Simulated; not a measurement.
# KTiF3, a composed functional: a self-consistent calculation at fixed positions

Program: an electronic-structure code (development build), plane waves with its own PAW datasets. The cell is a known structure type with other elements put in, then strained and with its atoms displaced. It was generated, and needn't be a real material.

## Input

Lengths are in Å, energies in eV and positions fractional. Keys for the starting density, mixing and convergence are left out.

```yaml
crystal:
  lattice:
    - [4.082918, 0.007781, 0.021442]
    - [0.007781, 4.067433, 0.029154]
    - [0.021442, 0.029154, 4.070623]
  atoms:
    - { symbol: K, position: [0.534259, 0.468299, 0.524877] }
    - { symbol: Ti, position: [0.015149, 0.993125, 0.945057], spin: 1.0 }
    - { symbol: F, position: [0.499649, 0.01016, 0.957663] }
    - { symbol: F, position: [0.980438, 0.516768, 0.010872] }
    - { symbol: F, position: [0.002589, 0.003509, 0.529515] }
kpoints:
  mp_grid: { grid: [5, 5, 5], shift: [0.0, 0.0, 0.5] }
magnetization:
  spin_polarized: true
scf:
  occupations: { method: methfessel_paxton, width: 0.0117 }
hamiltonian:
  pseudopotentials: { kind: paw }
  xc:
    exchange: { pbe: { weight: 1.0, kappa: 0.701, mu: 0.2364 } }
    correlation: pbesol
basis:
  ecutwfc: 420
```

## Result

- Free energy: -6487.3669 eV per cell, -1297.4734 eV per atom (its zero depends on the PAW datasets)
- Energy extrapolated to zero smearing: -6487.3669 eV per cell
- Valence electrons: 42
- k-points at the start of the run: 63
- Spin: collinear
- Total spin moment of the cell: about 2.0 μB

Electrons near each atom are the smooth valence density's integral over a sphere (radii in Å: K 1.40, Ti 1.40, F 0.96). The spheres may overlap, only waves up to 11 Å⁻¹ are summed, and the values aren't ionic charges. The spin moments are the program's own, from other spheres that don't overlap.

| Atom | Electrons | Spin moment, μB |
|---|---|---|
| K 1 | 7.88 | 0.01 |
| Ti 2 | 12.19 | 1.01 |
| F 3 | 6.76 | 0.03 |
| F 4 | 6.76 | 0.03 |
| F 5 | 6.85 | 0.01 |

Long-wave Fourier components of the smooth valence density, as its integral over the cell times exp(-iG·r), in electrons:

| h k l | d, Å | Re | Im |
|---|---|---|---|
| 1 0 0 | 4.083 | 8.83 | 1.16 |
| 0 0 1 | 4.070 | 8.31 | 6.35 |
| 0 1 0 | 4.067 | 8.93 | -0.75 |
| 0 1 1 | 2.898 | 6.27 | 6.11 |
| 1 0 1 | 2.898 | 6.48 | -0.04 |
| 1 1 0 | 2.887 | 6.68 | -0.42 |
| 1 -1 0 | 2.876 | 6.31 | -4.50 |
| 1 0 -1 | 2.868 | 6.12 | -1.83 |
| 0 1 -1 | 2.857 | 5.81 | -2.88 |
| 1 1 1 | 2.374 | -11.9 | 2.78 |
| 1 -1 -1 | 2.352 | -12.1 | -3.18 |
| 1 -1 1 | 2.346 | -10.9 | 1.88 |
| 1 1 -1 | 2.335 | -11.9 | -2.45 |
| 2 0 0 | 2.041 | 19.9 | -1.34 |

This state isn't known to be the ground state.
